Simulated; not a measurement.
# Cl2Mn2, PBEsol: a self-consistent calculation at fixed positions

Program: an electronic-structure code (development build), plane waves with its own PAW datasets. The cell is a known structure type with other elements put in, at an estimated volume. It was generated, and needn't be a real material.

## Input

Lengths are in Å, energies in eV and positions fractional. Keys for the starting density, mixing and convergence are left out.

```yaml
crystal:
  lattice:
    - [0.0, 2.755959, 2.755959]
    - [2.755959, 0.0, 2.755959]
    - [5.511918, 5.511918, 0.0]
  atoms:
    - { symbol: Cl, position: [0.0, 0.0, 0.0] }
    - { symbol: Mn, position: [0.25, 0.25, 0.125], spin: 4.32, spin_axis: [0.86739, 0.23113, 0.4407] }
    - { symbol: Cl, position: [0.0, 0.0, 0.5] }
    - { symbol: Mn, position: [0.25, 0.25, 0.625], spin: 4.32, spin_axis: [0.69918, 0.56283, -0.44088] }
kpoints:
  mp_grid: { grid: [6, 6, 3], shift: [0.0, 0.0, 0.0] }
magnetization:
  noncollinear: true
  spin_orbit: false
scf:
  occupations: { method: fermi_dirac }
hamiltonian:
  pseudopotentials: { kind: paw }
  xc: pbesol
basis:
  ecutwfc: 420
```

## Result

The moments were held by a constraint that the input above leaves out: spin_locking {"lock_directions": true}.

- Free energy: -9858.8482 eV per cell, -2464.7121 eV per atom (its zero depends on the PAW datasets)
- Energy extrapolated to zero smearing: -9858.7863 eV per cell
- Valence electrons: 44
- k-points at the start of the run: 16
- Spin: spinor wavefunctions
- Total spin moment of the cell: about (6.4, 3.2, 0.0) μB

Electrons near each atom are the smooth valence density's integral over a sphere (radii in Å: Cl 1.28, Mn 1.40). The spheres may overlap, only waves up to 11 Å⁻¹ are summed, and the values aren't ionic charges. The spin moments are the program's own, under a smooth weight round each atom that overlaps its neighbours', so an atom can show some of a neighbour's spin and they needn't add up to the total.

| Atom | Electrons | Spin moment (x, y, z), μB |
|---|---|---|
| Cl 1 | 6.36 | 0.17, 0.06, 0.05 |
| Mn 2 | 14.23 | 3.10, 0.83, 1.57 |
| Cl 3 | 6.36 | 0.15, 0.10, -0.05 |
| Mn 4 | 14.23 | 2.50, 2.01, -1.57 |

Long-wave Fourier components of the smooth valence density, as its integral over the cell times exp(-iG·r), in electrons:

| h k l | d, Å | Re | Im |
|---|---|---|---|
| 0 0 2 | 3.182 | 7.42 | -21.5 |
| 0 1 0 | 3.182 | 7.41 | -21.5 |
| 1 0 0 | 3.182 | 7.41 | -21.5 |
| 1 1 2 | 3.182 | 7.41 | 21.5 |
| 0 1 2 | 2.756 | -13.6 | 0.01 |
| 1 0 2 | 2.756 | -13.6 | 0.01 |
| 1 1 0 | 2.756 | -13.6 | -0.01 |
| 0 1 -2 | 1.949 | 17.4 | 0.00 |
| 1 0 -2 | 1.949 | 17.4 | 0.00 |
| 1 1 4 | 1.949 | 17.4 | 0.00 |
| 1 2 2 | 1.949 | 17.4 | 0.00 |
| 1 -1 0 | 1.949 | 17.4 | 0.00 |
| 2 1 2 | 1.949 | 17.4 | 0.00 |
| 0 1 4 | 1.662 | 1.12 | 12.3 |
